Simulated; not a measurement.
# Ge4I2, a composed functional: a self-consistent calculation at fixed positions

Program: an electronic-structure code (development build), plane waves with its own PAW datasets. The cell is a known structure type with other elements put in, at an estimated volume. It was generated, and needn't be a real material.

## Input

Lengths are in Å, energies in eV and positions fractional. Keys for the starting density, mixing and convergence are left out.

```yaml
crystal:
  lattice:
    - [0.0, 3.572488, 0.0]
    - [4.83534, -1.786244, 0.0]
    - [-0.723576, 1.786244, -7.276395]
  atoms:
    - { symbol: Ge, position: [0.6017, 0.8029, 0.5995] }
    - { symbol: Ge, position: [0.3983, 0.1971, 0.4005] }
    - { symbol: Ge, position: [0.1437, 0.2586, 0.9712] }
    - { symbol: Ge, position: [0.8563, 0.7414, 0.0288] }
    - { symbol: I, position: [0.8426, 0.3894, 0.7042] }
    - { symbol: I, position: [0.1574, 0.6106, 0.2958] }
kpoints:
  mp_grid: { grid: [4, 2, 2], shift: [0, 0, 0] }
magnetization:
  spin_polarized: false
scf:
  occupations: { method: fermi_dirac }
hamiltonian:
  pseudopotentials: { kind: paw }
  xc:
    exchange: pbe
    correlation: pbe
    exx: { coeff: 0.323, omega: 0.338 }
basis:
  ecutwfc: 420
```

## Result

The hybrid ran on the mesh above. Its free energy and density were then corrected to a 6×4×3 mesh, by adding the change that a PBE run showed between the two meshes.

- Free energy: -32215.1884 eV per cell, -5369.1981 eV per atom (its zero depends on the PAW datasets)
- Valence electrons: 90
- k-points at the start of the run: 12
- Spin: not polarised

Electrons near each atom are the smooth valence density's integral over a sphere (radii in Å: Ge 1.40, I 1.40). The spheres may overlap, only waves up to 11 Å⁻¹ are summed, and the values aren't ionic charges.

| Atom | Electrons |
|---|---|
| Ge 1 | 12.78 |
| Ge 2 | 12.78 |
| Ge 3 | 12.85 |
| Ge 4 | 12.85 |
| I 5 | 15.18 |
| I 6 | 15.18 |

Long-wave Fourier components of the smooth valence density, as its integral over the cell times exp(-iG·r), in electrons:

| h k l | d, Å | Re | Im |
|---|---|---|---|
| 0 0 1 | 7.276 | -4.17 | 0.00 |
| 0 1 0 | 4.812 | -14.2 | 0.00 |
| 0 1 -1 | 4.210 | -8.75 | 0.00 |
| 0 1 1 | 3.842 | 4.93 | 0.00 |
| 0 0 2 | 3.638 | 7.11 | 0.00 |
| 1 0 0 | 3.289 | 8.17 | 0.00 |
| 1 -1 1 | 3.289 | 8.17 | 0.00 |
| 1 0 1 | 3.240 | 0.60 | 0.00 |
| 1 -1 0 | 3.240 | 0.59 | 0.00 |
| 0 1 -2 | 3.051 | -3.00 | 0.00 |
| 1 0 -1 | 2.802 | 39.3 | 0.00 |
| 1 -1 2 | 2.802 | 39.3 | 0.00 |
| 0 1 2 | 2.773 | 29.4 | 0.00 |
| 1 -1 -1 | 2.713 | 21.0 | 0.00 |

This state isn't known to be the ground state.
